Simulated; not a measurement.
# CsIO3, PBE: a self-consistent calculation at fixed positions

Program: an electronic-structure code (development build), plane waves with its own PAW datasets. The cell is strained, with displaced atoms. It was generated, and needn't be a real material.

## Input

Lengths are in Å, energies in eV and positions fractional. Keys for the starting density, mixing and convergence are left out.

```yaml
crystal:
  lattice:
    - [3.355437, 1.910356, 2.63847]
    - [-3.33453, 1.863348, 2.646107]
    - [-0.030257, -3.842863, 2.691207]
  atoms:
    - { symbol: Cs, position: [0.343992, 0.303072, 0.273761] }
    - { symbol: I, position: [0.818506, 0.798906, 0.80189] }
    - { symbol: O, position: [0.839696, 0.429824, 0.798708] }
    - { symbol: O, position: [0.809671, 0.809488, 0.375749] }
    - { symbol: O, position: [0.402591, 0.794295, 0.802599] }
kpoints:
  mp_grid: { grid: [4, 4, 4], shift: [0.0, 0.0, 0.5] }
magnetization:
  spin_polarized: false
scf:
  occupations: { method: fermi_dirac }
  lower_state_search: "off"
hamiltonian:
  pseudopotentials: { kind: paw }
  xc: pbe
basis:
  ecutwfc: 420
```

## Result

- Free energy: -14882.3209 eV per cell, -2976.4642 eV per atom (its zero depends on the PAW datasets)
- Energy extrapolated to zero smearing: -14882.3209 eV per cell
- Valence electrons: 44
- k-points at the start of the run: 32
- Spin: not polarised

Electrons near each atom are the smooth valence density's integral over a sphere (radii in Å: Cs 1.40, I 1.40, O 0.95). The spheres may overlap, only waves up to 11 Å⁻¹ are summed, and the values aren't ionic charges.

| Atom | Electrons |
|---|---|
| Cs 1 | 6.71 |
| I 2 | 15.74 |
| O 3 | 5.80 |
| O 4 | 5.56 |
| O 5 | 5.60 |

Long-wave Fourier components of the smooth valence density, as the integral over the cell of the density times exp(-iG·r), in electrons:

| h k l | d, Å | Re | Im |
|---|---|---|---|
| 0 0 1 | 4.691 | 2.82 | 13.2 |
| 1 0 0 | 4.674 | 2.74 | 13.7 |
| 0 1 0 | 4.645 | 0.71 | 15.1 |
| 1 -1 0 | 3.345 | 11.2 | -1.77 |
| 1 0 -1 | 3.337 | 10.3 | -3.00 |
| 0 1 1 | 3.304 | -13.0 | 1.52 |
| 0 1 -1 | 3.297 | 11.2 | 1.34 |
| 1 0 1 | 3.286 | -10.1 | 4.28 |
| 1 1 0 | 3.247 | -12.3 | 3.86 |
| 1 -1 -1 | 2.740 | -2.64 | 3.05 |
| 1 -1 1 | 2.707 | -2.40 | -3.14 |
| 1 1 -1 | 2.681 | -5.13 | -0.82 |
| 1 1 1 | 2.658 | 6.14 | -4.80 |
| 0 0 2 | 2.345 | -13.4 | 13.3 |

This state isn't known to be the ground state.
